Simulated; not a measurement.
# Ni4As8, PBE: a self-consistent calculation at fixed positions

Program: an electronic-structure code (development build), plane waves with its own PAW datasets. The cell is a known structure type with other elements put in, then strained and with its atoms displaced. It was generated, and needn't be a real material.

## Input

Lengths are in Å, energies in eV and positions fractional. Keys for the starting density, mixing and convergence are left out.

```yaml
crystal:
  lattice:
    - [6.001173, 0.028793, 0.089604]
    - [0.028873, 5.740963, 0.035564]
    - [-2.320572, 0.021621, 5.401005]
  atoms:
    - { symbol: Ni, position: [0.307019, 0.993231, 0.316995] }
    - { symbol: Ni, position: [0.755365, 0.470976, 0.200922] }
    - { symbol: Ni, position: [0.721436, 0.987485, 0.698351] }
    - { symbol: Ni, position: [0.297036, 0.519498, 0.812533] }
    - { symbol: As, position: [0.374128, 0.318853, 0.1512] }
    - { symbol: As, position: [0.660912, 0.829659, 0.328346] }
    - { symbol: As, position: [0.61734, 0.659923, 0.756219] }
    - { symbol: As, position: [0.336511, 0.143973, 0.686713] }
    - { symbol: As, position: [0.140285, 0.610641, 0.379721] }
    - { symbol: As, position: [0.854042, 0.083182, 0.136382] }
    - { symbol: As, position: [0.795644, 0.386718, 0.630882] }
    - { symbol: As, position: [0.154297, 0.886002, 0.897023] }
kpoints:
  mp_grid: { grid: [3, 3, 4], shift: [0.5, 0.0, 0.0] }
magnetization:
  spin_polarized: false
scf:
  occupations: { method: fermi_dirac }
  lower_state_search: "off"
hamiltonian:
  pseudopotentials: { kind: paw }
  xc: pbe
basis:
  ecutwfc: 420
```

## Result

- Free energy: -62207.6076 eV per cell, -5183.9673 eV per atom (its zero depends on the PAW datasets)
- Energy extrapolated to zero smearing: -62207.5177 eV per cell
- Valence electrons: 192
- k-points at the start of the run: 19
- Spin: not polarised

Electrons near each atom are the smooth valence density's integral over a sphere (radii in Å: Ni 1.38, As 1.40). The spheres may overlap, only waves up to 11 Å⁻¹ are summed, and the values aren't ionic charges.

| Atom | Electrons |
|---|---|
| Ni 1 | 18.25 |
| Ni 2 | 18.04 |
| Ni 3 | 18.42 |
| Ni 4 | 18.23 |
| As 5 | 14.33 |
| As 6 | 14.37 |
| As 7 | 14.75 |
| As 8 | 14.24 |
| As 9 | 14.08 |
| As 10 | 14.12 |
| As 11 | 14.24 |
| As 12 | 14.15 |

Long-wave Fourier components of the smooth valence density, as the integral over the cell of the density times exp(-iG·r), in electrons:

| h k l | d, Å | Re | Im |
|---|---|---|---|
| 0 1 0 | 5.740 | 3.43 | 3.28 |
| 1 0 0 | 5.549 | -18.1 | 2.90 |
| 0 0 1 | 5.435 | -3.21 | 1.65 |
| 1 0 -1 | 4.935 | 1.52 | 0.46 |
| 1 1 0 | 4.017 | -2.56 | -0.98 |
| 0 1 1 | 3.971 | -7.94 | -8.16 |
| 1 -1 0 | 3.962 | 2.82 | -4.51 |
| 0 1 -1 | 3.923 | 0.42 | -3.32 |
| 1 1 -1 | 3.745 | 38.2 | 0.81 |
| 1 -1 -1 | 3.740 | 40.2 | -8.70 |
| 1 0 1 | 3.304 | 5.87 | -14.9 |
| 2 0 -1 | 2.972 | -4.55 | 14.2 |
| 1 0 -2 | 2.919 | -22.4 | -14.6 |
| 1 1 1 | 2.883 | 9.85 | 13.1 |

This state isn't known to be the ground state. Spin polarisation was switched off, and a magnetic state may lie much lower.
